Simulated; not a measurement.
# KYbCd2, HSE06: a self-consistent calculation at fixed positions

Program: an electronic-structure code (development build), plane waves with its own PAW datasets. The cell is a known structure type with other elements put in, at an estimated volume. It was generated, and needn't be a real material.

## Input

Lengths are in Å, energies in eV and positions fractional. Keys for the starting density, mixing and convergence are left out.

```yaml
crystal:
  lattice:
    - [2.015249, 3.490514, 0.0]
    - [-2.015249, 3.490514, 0.0]
    - [-2.015249, 1.163501, 7.417519]
  atoms:
    - { symbol: K, position: [0.5, 0.0, 0.5] }
    - { symbol: Yb, position: [0.0, 0.0, 0.0] }
    - { symbol: Cd, position: [0.2653, 0.4694, 0.7959] }
    - { symbol: Cd, position: [0.7347, 0.5306, 0.2041] }
kpoints:
  mp_grid: { grid: [3, 3, 1], shift: [0, 0, 0] }
magnetization:
  spin_polarized: false
scf:
  occupations: { method: fermi_dirac }
hamiltonian:
  pseudopotentials: { kind: paw }
  xc: hse06
basis:
  ecutwfc: 420
```

## Result

The hybrid ran on the mesh above. Its free energy and density were then corrected to a 5×5×3 mesh, by adding the change that a PBE run showed between the two meshes.

- Free energy: -31846.3300 eV per cell, -7961.5825 eV per atom (its zero depends on the PAW datasets)
- Valence electrons: 73
- k-points at the start of the run: 4
- Spin: not polarised

Electrons near each atom are the smooth valence density's integral over a sphere (radii in Å: K 1.40, Yb 1.40, Cd 1.40). The spheres may overlap, only waves up to 11 Å⁻¹ are summed, and the values aren't ionic charges.

| Atom | Electrons |
|---|---|
| K 1 | 7.93 |
| Yb 2 | 22.36 |
| Cd 3 | 18.92 |
| Cd 4 | 18.92 |

Long-wave Fourier components of the smooth valence density, as its integral over the cell times exp(-iG·r), in electrons:

| h k l | d, Å | Re | Im |
|---|---|---|---|
| 0 0 1 | 7.418 | 24.9 | 0.00 |
| 0 0 2 | 3.709 | -1.25 | 0.00 |
| 0 1 1 | 3.448 | 9.26 | 0.00 |
| 1 1 0 | 3.448 | 9.28 | 0.00 |
| 1 0 0 | 3.448 | 9.28 | 0.00 |
| 0 1 0 | 3.330 | -5.22 | 0.00 |
| 1 0 -1 | 3.330 | -5.18 | 0.00 |
| 1 1 1 | 3.330 | -5.18 | 0.00 |
| 0 1 2 | 2.957 | 45.9 | 0.00 |
| 1 0 1 | 2.957 | 46.0 | 0.00 |
| 1 1 -1 | 2.957 | 46.0 | 0.00 |
| 0 1 -1 | 2.747 | -0.65 | 0.00 |
| 1 0 -2 | 2.747 | -0.57 | 0.00 |
| 1 1 2 | 2.747 | -0.57 | 0.00 |

This state isn't known to be the ground state.
